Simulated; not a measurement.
# TiO3Eu, r2SCAN: a self-consistent calculation at fixed positions

Program: an electronic-structure code (development build), plane waves with its own PAW datasets. The cell is strained, with displaced atoms. It was generated, and needn't be a real material.

## Input

Lengths are in Å, energies in eV and positions fractional. Keys for the starting density, mixing and convergence are left out.

```yaml
crystal:
  lattice:
    - [3.73023, 0.058295, -0.028729]
    - [0.058295, 3.960038, 0.033511]
    - [-0.028729, 0.033511, 3.901959]
  atoms:
    - { symbol: Ti, position: [0.49632, 0.486211, 0.520753] }
    - { symbol: O, position: [0.515679, 0.496777, 0.999126] }
    - { symbol: O, position: [0.979812, 0.520108, 0.540816] }
    - { symbol: O, position: [0.473684, 0.977527, 0.508622] }
    - { symbol: Eu, position: [0.995003, 0.01982, 0.975674] }
kpoints:
  mp_grid: { grid: [5, 5, 5], shift: [0.0, 0.0, 0.0] }
magnetization:
  spin_polarized: false
scf:
  occupations: { method: cold, width: 0.2701 }
hamiltonian:
  pseudopotentials: { kind: paw }
  xc: r2scan
basis:
  ecutwfc: 500
```

## Result

- Free energy: -12991.9862 eV per cell, -2598.3972 eV per atom (its zero depends on the PAW datasets)
- Energy extrapolated to zero smearing: -12991.9584 eV per cell
- Valence electrons: 47
- k-points at the start of the run: 63
- Spin: not polarised

Electrons near each atom are the smooth valence density's integral over a sphere (radii in Å: Ti 1.40, O 0.95, Eu 1.40). The spheres may overlap, only waves up to 11 Å⁻¹ are summed, and the values aren't ionic charges.

| Atom | Electrons |
|---|---|
| Ti 1 | 12.42 |
| O 2 | 5.80 |
| O 3 | 5.85 |
| O 4 | 5.78 |
| Eu 5 | 14.71 |

Long-wave Fourier components of the smooth valence density, as the integral over the cell of the density times exp(-iG·r), in electrons:

| h k l | d, Å | Re | Im |
|---|---|---|---|
| 0 1 0 | 3.958 | -2.05 | -0.95 |
| 0 0 1 | 3.901 | -1.88 | 4.55 |
| 1 0 0 | 3.729 | -1.97 | 0.47 |
| 0 1 1 | 2.803 | 11.3 | -2.18 |
| 1 1 0 | 2.756 | 11.5 | -1.75 |
| 0 1 -1 | 2.755 | 10.9 | -1.35 |
| 1 0 -1 | 2.716 | 11.3 | -0.28 |
| 1 0 1 | 2.675 | 10.9 | 2.29 |
| 1 -1 0 | 2.674 | 11.0 | -0.73 |
| 1 1 1 | 2.252 | 12.0 | 0.28 |
| 1 1 -1 | 2.250 | 11.8 | -1.18 |
| 1 -1 -1 | 2.229 | 11.6 | 1.22 |
| 1 -1 1 | 2.182 | 11.5 | 2.60 |
| 0 2 0 | 1.979 | 19.2 | -0.42 |

A later search on this cell and these settings reached a state 1.0 meV per atom lower, so the state above isn't the ground state. Spin polarisation was switched off, and a magnetic state may lie much lower.
